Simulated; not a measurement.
# NaSeZr2F11, PBE: a self-consistent calculation at fixed positions

Program: an electronic-structure code (development build), plane waves with its own PAW datasets. The cell is a known structure type with other elements put in, then strained and with its atoms displaced. It was generated, and needn't be a real material.

## Input

Lengths are in Å, energies in eV and positions fractional. Keys for the starting density, mixing and convergence are left out.

```yaml
crystal:
  lattice:
    - [4.722613, 3.470998, 0.011815]
    - [4.732634, -3.484515, 0.025006]
    - [3.547848, 0.008528, -7.080982]
  atoms:
    - { symbol: Na, position: [0.987731, 0.964402, 0.009856] }
    - { symbol: Se, position: [0.984011, 0.995855, 0.503286] }
    - { symbol: Zr, position: [0.486954, 0.504443, 0.785115] }
    - { symbol: Zr, position: [0.45696, 0.473278, 0.268863] }
    - { symbol: F, position: [0.464424, 0.478222, 0.530649] }
    - { symbol: F, position: [0.314796, 0.701783, 0.011348] }
    - { symbol: F, position: [0.67918, 0.346619, 0.00134] }
    - { symbol: F, position: [0.248708, 0.268532, 0.347089] }
    - { symbol: F, position: [0.713608, 0.751898, 0.663626] }
    - { symbol: F, position: [0.28355, 0.268074, 0.886852] }
    - { symbol: F, position: [0.719273, 0.744501, 0.117042] }
    - { symbol: F, position: [0.172265, 0.759291, 0.6962] }
    - { symbol: F, position: [0.182838, 0.774909, 0.311157] }
    - { symbol: F, position: [0.778036, 0.184515, 0.303772] }
    - { symbol: F, position: [0.850128, 0.232316, 0.696304] }
kpoints:
  mp_grid: { grid: [4, 4, 3], shift: [0.5, 0.0, 0.0] }
magnetization:
  spin_polarized: false
scf:
  occupations: { method: fermi_dirac, width: 0.0768 }
  lower_state_search: "off"
hamiltonian:
  pseudopotentials: { kind: paw }
  xc: pbe
basis:
  ecutwfc: 420
```

## Result

- Free energy: -24226.3199 eV per cell, -1615.0880 eV per atom (its zero depends on the PAW datasets)
- Energy extrapolated to zero smearing: -24226.2360 eV per cell
- Valence electrons: 126
- k-points at the start of the run: 24
- Spin: not polarised

Electrons near each atom are the smooth valence density's integral over a sphere (radii in Å: Na 1.40, Se 1.40, Zr 1.40, F 0.96). The spheres may overlap, only waves up to 11 Å⁻¹ are summed, and the values aren't ionic charges.

| Atom | Electrons |
|---|---|
| Na 1 | 8.44 |
| Se 2 | 14.71 |
| Zr 3 | 10.28 |
| Zr 4 | 10.50 |
| F 5 | 6.75 |
| F 6 | 6.73 |
| F 7 | 6.71 |
| F 8 | 6.84 |
| F 9 | 6.73 |
| F 10 | 6.76 |
| F 11 | 6.69 |
| F 12 | 6.70 |
| F 13 | 6.72 |
| F 14 | 6.69 |
| F 15 | 6.65 |

Long-wave Fourier components of the smooth valence density, as its integral over the cell times exp(-iG·r), in electrons:

| h k l | d, Å | Re | Im |
|---|---|---|---|
| 0 0 1 | 7.095 | -4.72 | 0.62 |
| 0 1 0 | 5.387 | -5.44 | 1.59 |
| 1 0 0 | 5.364 | -1.17 | -2.60 |
| 1 0 1 | 5.021 | -13.5 | 1.66 |
| 0 1 1 | 5.019 | -10.8 | -0.01 |
| 1 1 1 | 4.661 | -3.06 | -3.47 |
| 1 1 0 | 4.235 | 51.2 | 10.5 |
| 0 1 -1 | 3.808 | -4.54 | 6.02 |
| 1 0 -1 | 3.791 | -6.65 | 1.06 |
| 1 1 2 | 3.626 | 2.54 | 0.38 |
| 0 0 2 | 3.547 | 1.93 | 0.57 |
| 1 -1 0 | 3.478 | 34.3 | 3.98 |
| 1 0 2 | 3.444 | 34.9 | -2.15 |
| 0 1 2 | 3.437 | 39.4 | -1.12 |

This state isn't known to be the ground state.
